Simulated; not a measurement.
# TiN6TeBa2, r2SCAN: a self-consistent calculation at fixed positions

Program: an electronic-structure code (development build), plane waves with its own PAW datasets. The cell is a known structure type with other elements put in, at an estimated volume. It was generated, and needn't be a real material.

## Input

Lengths are in Å, energies in eV and positions fractional. Keys for the starting density, mixing and convergence are left out.

```yaml
crystal:
  lattice:
    - [0.0, 5.74583502, 0.0]
    - [5.74583502, 0.0, 0.0]
    - [2.87291802, 2.87291802, -4.44152863]
  atoms:
    - { symbol: Ti, position: [0.0, 0.0, 0.0] }
    - { symbol: "N", position: [0.244, 0.263, 0.0] }
    - { symbol: "N", position: [0.263, 0.756, 0.0] }
    - { symbol: "N", position: [0.756, 0.737, 0.0] }
    - { symbol: "N", position: [0.737, 0.244, 0.0] }
    - { symbol: Te, position: [0.5, 0.5, 0.0] }
    - { symbol: "N", position: [0.281, 0.281, 0.438] }
    - { symbol: "N", position: [0.719, 0.719, 0.562] }
    - { symbol: Ba, position: [0.75, 0.25, 0.5] }
    - { symbol: Ba, position: [0.25, 0.75, 0.5] }
kpoints:
  mp_grid: { grid: [4, 4, 4], shift: [0.0, 0.0, 0.0] }
magnetization:
  spin_polarized: false
scf:
  occupations: { method: fermi_dirac }
  lower_state_search: "off"
hamiltonian:
  pseudopotentials: { kind: paw }
  xc: r2scan
basis:
  ecutwfc: 500
```

## Result

- Free energy: -23736.4594 eV per cell, -2373.6459 eV per atom (its zero depends on the PAW datasets)
- Energy extrapolated to zero smearing: -23736.3592 eV per cell
- Valence electrons: 78
- k-points at the start of the run: 14
- Spin: not polarised

Electrons near each atom are the smooth valence density's integral over a sphere (radii in Å: Ti 1.40, N 1.02, Te 1.40, Ba 1.40). The spheres may overlap, only waves up to 11 Å⁻¹ are summed, and the values aren't ionic charges.

| Atom | Electrons |
|---|---|
| Ti 1 | 11.08 |
| N 2 | 4.81 |
| N 3 | 4.81 |
| N 4 | 4.81 |
| N 5 | 4.81 |
| Te 6 | 15.20 |
| N 7 | 4.80 |
| N 8 | 4.80 |
| Ba 9 | 7.42 |
| Ba 10 | 7.42 |

Long-wave Fourier components of the smooth valence density, as its integral over the cell times exp(-iG·r), in electrons:

| h k l | d, Å | Re | Im |
|---|---|---|---|
| 0 1 0 | 4.824 | -5.00 | 0.00 |
| 0 1 1 | 4.824 | -5.00 | 0.00 |
| 1 0 0 | 4.824 | -5.00 | 0.00 |
| 1 0 1 | 4.824 | -5.00 | 0.00 |
| 0 0 1 | 4.441 | 18.4 | 0.00 |
| 1 1 1 | 4.063 | 17.6 | 0.00 |
| 1 -1 0 | 4.063 | 17.6 | 0.00 |
| 1 1 0 | 2.998 | 16.7 | 0.00 |
| 1 1 2 | 2.998 | 16.7 | 0.00 |
| 1 -1 1 | 2.998 | 16.7 | 0.00 |
| 1 -1 -1 | 2.998 | 16.7 | 0.00 |
| 0 2 1 | 2.873 | 15.5 | 0.00 |
| 2 0 1 | 2.873 | 15.5 | 0.00 |
| 0 1 2 | 2.632 | 1.41 | 0.00 |

This state isn't known to be the ground state.
